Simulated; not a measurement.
# PtCoO2, PBE +U: a self-consistent calculation at fixed positions

Program: an electronic-structure code (development build), plane waves with its own PAW datasets. The cell is a known structure type with other elements put in, then strained and with its atoms displaced. It was generated, and needn't be a real material.

## Input

Lengths are in Å, energies in eV and positions fractional. Keys for the starting density, mixing and convergence are left out.

```yaml
crystal:
  lattice:
    - [1.425122, 2.459801, -0.00313]
    - [-1.436412, 2.466319, -0.002307]
    - [0.002039, -1.648615, 5.999066]
  atoms:
    - { symbol: Pt, position: [0.882916, 0.976309, 0.983475] }
    - { symbol: Co, position: [0.516476, 0.605149, 0.528706] }
    - { symbol: O, position: [0.027484, 0.118174, 0.336305] }
    - { symbol: O, position: [0.944507, 0.942136, 0.68276] }
kpoints:
  mp_grid: { grid: [7, 7, 3], shift: [0.5, 0.5, 0.0] }
magnetization:
  spin_polarized: true
scf:
  occupations: { method: methfessel_paxton, width: 0.0461 }
hamiltonian:
  pseudopotentials: { kind: paw }
  xc: pbe
  hubbard:
    projectors: all-electron-ortho-atomic
    sites: [{ species: Co, l: d, u_eff: 3.91 }]
basis:
  ecutwfc: 420
```

## Result

- Free energy: -18778.6685 eV per cell, -4694.6671 eV per atom (its zero depends on the PAW datasets)
- Energy extrapolated to zero smearing: -18778.6685 eV per cell
- Valence electrons: 47
- k-points at the start of the run: 74
- Spin: collinear, with every site's spin moment under 0.01 μB

Electrons near each atom are the smooth valence density's integral over a sphere (radii in Å: Pt 1.40, Co 1.39, O 0.95). The spheres may overlap, only waves up to 11 Å⁻¹ are summed, and the values aren't ionic charges.

| Atom | Electrons |
|---|---|
| Pt 1 | 17.12 |
| Co 2 | 17.85 |
| O 3 | 5.67 |
| O 4 | 5.85 |

Eigenvalues of the Hubbard occupation matrices (spin up; spin down):

- Co 2 3d: 0.37 0.38 0.98 0.99 0.99; 0.37 0.38 0.98 0.99 0.99

Long-wave Fourier components of the smooth valence density, as its integral over the cell times exp(-iG·r), in electrons:

| h k l | d, Å | Re | Im |
|---|---|---|---|
| 0 0 1 | 5.997 | -4.82 | 4.65 |
| 0 0 2 | 2.999 | 17.3 | -1.50 |
| 0 1 0 | 2.456 | 6.01 | 6.92 |
| 1 0 0 | 2.446 | 2.48 | 7.54 |
| 1 1 -1 | 2.441 | -0.77 | 12.0 |
| 0 1 -1 | 2.390 | 18.5 | -4.76 |
| 1 0 -1 | 2.382 | 16.0 | 5.48 |
| 1 1 0 | 2.374 | 18.0 | -1.73 |
| 0 1 1 | 2.171 | 8.26 | -4.40 |
| 1 0 1 | 2.163 | 10.1 | 2.34 |
| 1 1 -2 | 2.162 | 8.57 | 0.41 |
| 0 1 -2 | 2.042 | -8.26 | 2.85 |
| 1 0 -2 | 2.038 | -8.16 | -0.08 |
| 1 1 1 | 2.030 | -7.93 | 14.3 |

A later search on this cell and these settings reached a state 1.2 meV per atom lower, so the state above isn't the ground state.
